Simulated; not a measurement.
# O10Se2Na2Ge2C, PBE: a self-consistent calculation at fixed positions

Program: an electronic-structure code (development build), plane waves with its own PAW datasets. The cell is a crystal's, with a point defect. It was generated, and needn't be a real material.

## Input

Lengths are in Å, energies in eV and positions fractional. Keys for the starting density, mixing and convergence are left out.

```yaml
crystal:
  lattice:
    - [3.39648, 4.494107, 0.000186]
    - [3.395976, -4.493726, 5.1e-05]
    - [3.04334, 7.1e-05, -6.632281]
  atoms:
    - { symbol: O, position: [0.063739, 0.916424, 0.254473] }
    - { symbol: O, position: [0.907568, 0.071163, 0.753174] }
    - { symbol: O, position: [0.629356, 0.754126, 0.574879] }
    - { symbol: O, position: [0.238469, 0.371329, 0.934779] }
    - { symbol: O, position: [0.374781, 0.259753, 0.413409] }
    - { symbol: O, position: [0.751957, 0.620684, 0.090457] }
    - { symbol: Se, position: [0.99875, 0.013087, 0.986635] }
    - { symbol: Se, position: [0.995833, 0.991237, 0.495702] }
    - { symbol: Na, position: [0.337025, 0.678175, 0.241487] }
    - { symbol: Na, position: [0.669242, 0.343589, 0.757683] }
    - { symbol: Ge, position: [0.324778, 0.6939, 0.755252] }
    - { symbol: Ge, position: [0.694257, 0.307219, 0.256512] }
    - { symbol: O, position: [0.328078, 0.919776, 0.875363] }
    - { symbol: O, position: [0.079593, 0.672592, 0.614679] }
    - { symbol: O, position: [0.682939, 0.088928, 0.122539] }
    - { symbol: O, position: [0.907663, 0.320478, 0.364217] }
    - { symbol: C, position: [0.302924, 0.192726, 0.115518] }
kpoints:
  mp_grid: { grid: [4, 4, 3], shift: [0.5, 0.5, 0.5] }
magnetization:
  spin_polarized: false
scf:
  occupations: { method: fermi_dirac }
  lower_state_search: "off"
hamiltonian:
  pseudopotentials: { kind: paw }
  xc: pbe
basis:
  ecutwfc: 420
```

## Result

- Free energy: -28412.4227 eV per cell, -1671.3190 eV per atom (its zero depends on the PAW datasets)
- Energy extrapolated to zero smearing: -28412.4129 eV per cell
- Valence electrons: 142
- k-points at the start of the run: 24
- Spin: not polarised

Electrons near each atom are the smooth valence density's integral over a sphere (radii in Å: O 0.95, Se 1.40, Na 1.40, Ge 1.40, C 1.06). The spheres may overlap, only waves up to 11 Å⁻¹ are summed, and the values aren't ionic charges.

| Atom | Electrons |
|---|---|
| O 1 | 5.73 |
| O 2 | 5.65 |
| O 3 | 5.73 |
| O 4 | 5.79 |
| O 5 | 5.67 |
| O 6 | 5.71 |
| Se 7 | 15.52 |
| Se 8 | 15.43 |
| Na 9 | 8.35 |
| Na 10 | 8.39 |
| Ge 11 | 14.51 |
| Ge 12 | 15.57 |
| O 13 | 5.74 |
| O 14 | 5.63 |
| O 15 | 5.73 |
| O 16 | 5.87 |
| C 17 | 3.51 |

Long-wave Fourier components of the smooth valence density, as its integral over the cell times exp(-iG·r), in electrons:

| h k l | d, Å | Re | Im |
|---|---|---|---|
| 0 0 1 | 6.632 | 3.33 | -3.11 |
| 1 0 0 | 5.089 | 15.4 | 0.02 |
| 0 1 0 | 5.088 | 18.0 | -2.88 |
| 1 0 1 | 4.940 | 8.68 | -3.38 |
| 0 1 1 | 4.940 | -13.6 | -3.67 |
| 1 -1 0 | 4.494 | 6.84 | -0.14 |
| 1 -1 -1 | 3.720 | 11.1 | 1.14 |
| 1 -1 1 | 3.720 | -9.92 | 1.06 |
| 1 0 -1 | 3.498 | -15.1 | -2.73 |
| 0 1 -1 | 3.498 | 18.6 | -4.33 |
| 1 1 1 | 3.391 | -0.14 | -0.91 |
| 1 0 2 | 3.356 | 39.2 | 0.01 |
| 0 1 2 | 3.356 | 40.7 | 1.68 |
| 0 0 2 | 3.316 | -10.3 | 1.43 |

This state isn't known to be the ground state.
